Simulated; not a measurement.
# YGe2Rh2, r2SCAN0: a self-consistent calculation at fixed positions

Program: an electronic-structure code (development build), plane waves with its own PAW datasets. The cell is strained, with displaced atoms. It was generated, and needn't be a real material.

## Input

Lengths are in Å, energies in eV and positions fractional. Keys for the starting density, mixing and convergence are left out.

```yaml
crystal:
  lattice:
    - [0.007374, 4.200862, -0.014387]
    - [4.074611, 0.007374, -0.017635]
    - [2.062927, 2.122013, -5.199875]
  atoms:
    - { symbol: "Y", position: [0.919222, 0.975678, 0.038656] }
    - { symbol: Ge, position: [0.400097, 0.397376, 0.235039] }
    - { symbol: Ge, position: [0.600802, 0.666992, 0.729911] }
    - { symbol: Rh, position: [0.755164, 0.255619, 0.505234] }
    - { symbol: Rh, position: [0.215128, 0.775727, 0.521197] }
kpoints:
  mp_grid: { grid: [3, 3, 2], shift: [0, 0, 0] }
magnetization:
  spin_polarized: false
scf:
  occupations: { method: gaussian, width: 0.1925 }
hamiltonian:
  pseudopotentials: { kind: paw }
  xc: r2scan0
basis:
  ecutwfc: 500
```

## Result

The hybrid ran on the mesh above. Its free energy and density were then corrected to a 5×5×4 mesh, by adding the change that an r2SCAN run showed between the two meshes.

- Free energy: -25295.3253 eV per cell, -5059.0651 eV per atom (its zero depends on the PAW datasets)
- Valence electrons: 73
- k-points at the start of the run: 10
- Spin: not polarised

Electrons near each atom are the smooth valence density's integral over a sphere (radii in Å: Y 1.40, Ge 1.40, Rh 1.40). The spheres may overlap, only waves up to 11 Å⁻¹ are summed, and the values aren't ionic charges.

| Atom | Electrons |
|---|---|
| Y 1 | 8.71 |
| Ge 2 | 13.32 |
| Ge 3 | 13.60 |
| Rh 4 | 16.61 |
| Rh 5 | 16.54 |

Long-wave Fourier components of the smooth valence density, as its integral over the cell times exp(-iG·r), in electrons:

| h k l | d, Å | Re | Im |
|---|---|---|---|
| 0 0 1 | 5.184 | -21.3 | 0.39 |
| 1 0 1 | 3.903 | -8.08 | 0.44 |
| 1 0 0 | 3.884 | -8.70 | 3.62 |
| 0 1 1 | 3.803 | -12.3 | 1.45 |
| 0 1 0 | 3.781 | -6.05 | 3.72 |
| 1 1 1 | 2.930 | 2.37 | 2.09 |
| 1 -1 0 | 2.920 | 2.59 | 1.48 |
| 1 0 2 | 2.678 | 19.5 | 3.30 |
| 1 0 -1 | 2.660 | 10.7 | 1.23 |
| 0 1 2 | 2.647 | 19.4 | -2.03 |
| 0 1 -1 | 2.624 | 16.6 | -2.46 |
| 0 0 2 | 2.592 | 4.68 | -9.00 |
| 1 1 2 | 2.563 | 20.1 | -2.45 |
| 1 -1 -1 | 2.545 | 24.0 | 7.48 |

This state isn't known to be the ground state.
